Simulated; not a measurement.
# Sr2Cu6P5, r2SCAN: a self-consistent calculation at fixed positions

Program: an electronic-structure code (development build), plane waves with its own PAW datasets. The cell is strained, with displaced atoms. It was generated, and needn't be a real material.

## Input

Lengths are in Å, energies in eV and positions fractional. Keys for the starting density, mixing and convergence are left out.

```yaml
crystal:
  lattice:
    - [-0.028851, 4.179596, 0.006876]
    - [4.188946, -0.028851, 0.003385]
    - [2.069913, 2.054783, -12.426329]
  atoms:
    - { symbol: Sr, position: [0.414999, 0.403823, 0.277577] }
    - { symbol: Sr, position: [0.593389, 0.621452, 0.739166] }
    - { symbol: Cu, position: [0.09219, 0.600285, 0.914099] }
    - { symbol: Cu, position: [0.483696, 0.068463, 0.888447] }
    - { symbol: Cu, position: [0.892659, 0.445556, 0.125631] }
    - { symbol: Cu, position: [0.451255, 0.975026, 0.084223] }
    - { symbol: Cu, position: [0.744117, 0.257398, 0.486205] }
    - { symbol: Cu, position: [0.240541, 0.692915, 0.518422] }
    - { symbol: P, position: [0.426179, 0.437053, 0.011415] }
    - { symbol: P, position: [0.087555, 0.093549, 0.776394] }
    - { symbol: P, position: [0.880387, 0.887871, 0.209547] }
    - { symbol: P, position: [0.259827, 0.184773, 0.607137] }
    - { symbol: P, position: [0.79412, 0.768775, 0.408288] }
kpoints:
  mp_grid: { grid: [5, 4, 2], shift: [0.5, 0.5, 0.5] }
magnetization:
  spin_polarized: false
scf:
  occupations: { method: fermi_dirac }
  lower_state_search: "off"
hamiltonian:
  pseudopotentials: { kind: paw }
  xc: r2scan
basis:
  ecutwfc: 500
```

## Result

- Free energy: -50697.2025 eV per cell, -3899.7848 eV per atom (its zero depends on the PAW datasets)
- Energy extrapolated to zero smearing: -50697.1574 eV per cell
- Valence electrons: 159
- k-points at the start of the run: 20
- Spin: not polarised

Electrons near each atom are the smooth valence density's integral over a sphere (radii in Å: Sr 1.40, Cu 1.40, P 1.39). The spheres may overlap, only waves up to 11 Å⁻¹ are summed, and the values aren't ionic charges.

| Atom | Electrons |
|---|---|
| Sr 1 | 8.22 |
| Sr 2 | 8.19 |
| Cu 3 | 18.82 |
| Cu 4 | 18.79 |
| Cu 5 | 18.83 |
| Cu 6 | 18.91 |
| Cu 7 | 18.75 |
| Cu 8 | 18.66 |
| P 9 | 5.24 |
| P 10 | 4.87 |
| P 11 | 4.72 |
| P 12 | 4.84 |
| P 13 | 4.67 |

Long-wave Fourier components of the smooth valence density, as its integral over the cell times exp(-iG·r), in electrons:

| h k l | d, Å | Re | Im |
|---|---|---|---|
| 0 0 1 | 12.431 | 19.2 | -0.26 |
| 0 0 2 | 6.216 | 38.3 | -0.88 |
| 0 0 3 | 4.144 | -46.7 | 1.98 |
| 0 1 0 | 4.132 | -10.4 | -1.04 |
| 0 1 1 | 4.129 | 0.27 | 8.03 |
| 1 0 0 | 4.124 | -13.1 | -6.03 |
| 1 0 1 | 4.119 | 7.42 | -11.3 |
| 0 1 -1 | 3.741 | 15.3 | -4.75 |
| 1 0 -1 | 3.737 | -19.4 | -2.41 |
| 0 1 2 | 3.736 | 0.24 | 5.57 |
| 1 0 2 | 3.727 | 6.51 | -11.5 |
| 0 1 -2 | 3.206 | 1.20 | -1.66 |
| 1 0 -2 | 3.205 | -6.33 | -4.02 |
| 0 1 3 | 3.201 | -2.78 | -1.19 |

This state isn't known to be the ground state.
